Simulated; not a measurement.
# H2BaGa2, BLYP: a self-consistent calculation at fixed positions

Program: an electronic-structure code (development build), plane waves with its own PAW datasets. The cell is strained, with displaced atoms. It was generated, and needn't be a real material.

## Input

Lengths are in Å, energies in eV and positions fractional. Keys for the starting density, mixing and convergence are left out.

```yaml
crystal:
  lattice:
    - [2.182456, 3.873331, -0.019377]
    - [-2.198325, 3.882493, -0.044131]
    - [0.026779, -0.039666, 4.786289]
  atoms:
    - { symbol: H, position: [0.334747, 0.324814, 0.170417] }
    - { symbol: H, position: [0.705639, 0.614579, 0.87165] }
    - { symbol: Ba, position: [0.003278, 0.992477, 0.01016] }
    - { symbol: Ga, position: [0.365978, 0.315795, 0.487655] }
    - { symbol: Ga, position: [0.646041, 0.65636, 0.504075] }
kpoints:
  mp_grid: { grid: [5, 5, 4], shift: [0.5, 0.0, 0.0] }
magnetization:
  spin_polarized: false
scf:
  occupations: { method: fermi_dirac }
  lower_state_search: "off"
hamiltonian:
  pseudopotentials: { kind: paw }
  xc: blyp
basis:
  ecutwfc: 420
```

## Result

- Free energy: -13587.3630 eV per cell, -2717.4726 eV per atom (its zero depends on the PAW datasets)
- Energy extrapolated to zero smearing: -13587.3568 eV per cell
- Valence electrons: 38
- k-points at the start of the run: 51
- Spin: not polarised

Electrons near each atom are the smooth valence density's integral over a sphere (radii in Å: H 0.66, Ba 1.40, Ga 1.40). The spheres may overlap, only waves up to 11 Å⁻¹ are summed, and the values aren't ionic charges.

| Atom | Electrons |
|---|---|
| H 1 | 0.76 |
| H 2 | 0.69 |
| Ba 3 | 7.40 |
| Ga 4 | 12.45 |
| Ga 5 | 12.26 |

Long-wave Fourier components of the smooth valence density, as its integral over the cell times exp(-iG·r), in electrons:

| h k l | d, Å | Re | Im |
|---|---|---|---|
| 0 0 1 | 4.786 | -14.9 | -1.10 |
| 1 1 0 | 3.877 | -3.43 | -0.30 |
| 0 1 0 | 3.821 | -5.90 | -0.83 |
| 1 0 0 | 3.808 | -8.76 | 0.48 |
| 1 1 -1 | 3.037 | 7.95 | 0.16 |
| 0 1 -1 | 3.012 | 13.4 | 1.12 |
| 1 1 1 | 2.989 | 11.6 | 0.39 |
| 1 0 1 | 2.982 | 12.8 | -0.03 |
| 1 0 -1 | 2.977 | 16.4 | -0.61 |
| 0 1 1 | 2.960 | 9.68 | 0.76 |
| 0 0 2 | 2.393 | 17.4 | 0.67 |
| 1 2 0 | 2.230 | 17.3 | 2.43 |
| 2 1 0 | 2.222 | 16.9 | 0.10 |
| 1 -1 0 | 2.190 | 16.9 | -2.26 |

This state isn't known to be the ground state.
